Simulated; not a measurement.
# Ru2LiO6Ag3, a composed functional: a self-consistent calculation at fixed positions

Program: an electronic-structure code (development build), plane waves with its own PAW datasets. The cell is a slab in vacuum. It was generated, and needn't be a real material.

## Input

Lengths are in Å, energies in eV and positions fractional. Keys for the starting density, mixing and convergence are left out.

```yaml
crystal:
  lattice:
    - [6.745697, 0.0, 0.0]
    - [0.52993, -5.113316, 0.0]
    - [0.0, 0.0, 15.264281]
  atoms:
    - { symbol: Ru, position: [0.067639, 0.556165, 0.131512] }
    - { symbol: Ru, position: [0.142839, 0.09034, 0.23537] }
    - { symbol: Li, position: [0.029825, 0.019361, 0.056191] }
    - { symbol: O, position: [0.950881, 0.30144, 0.152981] }
    - { symbol: O, position: [0.269381, 0.367564, 0.204258] }
    - { symbol: O, position: [0.003336, 0.742873, 0.246882] }
    - { symbol: O, position: [0.173957, 0.390741, 0.02077] }
    - { symbol: O, position: [0.202435, 0.874228, 0.103865] }
    - { symbol: O, position: [0.871851, 0.769011, 0.058259] }
    - { symbol: Ag, position: [0.632556, 0.827452, 0.270845] }
    - { symbol: Ag, position: [0.54534, 0.796897, 0.096668] }
    - { symbol: Ag, position: [0.619403, 0.296198, 0.208676] }
kpoints:
  mp_grid: { grid: [3, 4, 1], shift: [0.5, 0.0, 0.0] }
magnetization:
  spin_polarized: false
scf:
  occupations: { method: gaussian, width: 0.0322 }
  lower_state_search: "off"
hamiltonian:
  pseudopotentials: { kind: paw }
  xc: { exchange: slater, correlation: pbe }
basis:
  ecutwfc: 420
```

## Result

- Free energy: -37097.9667 eV per cell, -3091.4972 eV per atom (its zero depends on the PAW datasets)
- Energy extrapolated to zero smearing: -37097.9628 eV per cell
- Valence electrons: 128
- k-points at the start of the run: 7
- Spin: not polarised

Electrons near each atom are the smooth valence density's integral over a sphere (radii in Å: Ru 1.40, Li 1.40, O 0.95, Ag 1.40). The spheres may overlap, only waves up to 11 Å⁻¹ are summed, and the values aren't ionic charges.

| Atom | Electrons |
|---|---|
| Ru 1 | 16.61 |
| Ru 2 | 15.30 |
| Li 3 | 5.29 |
| O 4 | 5.85 |
| O 5 | 5.67 |
| O 6 | 5.47 |
| O 7 | 5.37 |
| O 8 | 5.59 |
| O 9 | 5.51 |
| Ag 10 | 17.92 |
| Ag 11 | 17.84 |
| Ag 12 | 17.91 |

Long-wave Fourier components of the smooth valence density, as the integral over the cell of the density times exp(-iG·r), in electrons:

| h k l | d, Å | Re | Im |
|---|---|---|---|
| 0 0 1 | 15.264 | 53.8 | -98.1 |
| 0 0 2 | 7.632 | -40.9 | -59.2 |
| 1 0 0 | 6.710 | 1.94 | 1.65 |
| 1 0 1 | 6.143 | 11.9 | -4.13 |
| 1 0 -1 | 6.143 | 2.23 | -8.10 |
| 0 1 0 | 5.113 | 3.50 | 13.8 |
| 0 0 3 | 5.088 | -26.1 | 9.09 |
| 1 0 2 | 5.039 | 1.58 | -15.1 |
| 1 0 -2 | 5.039 | 13.2 | -2.18 |
| 0 1 1 | 4.848 | -0.17 | 4.17 |
| 0 1 -1 | 4.848 | -11.3 | 15.0 |
| 1 1 0 | 4.285 | -22.3 | -5.30 |
| 0 1 2 | 4.248 | -2.41 | 19.8 |
| 0 1 -2 | 4.248 | -13.3 | 3.76 |

This state isn't known to be the ground state.
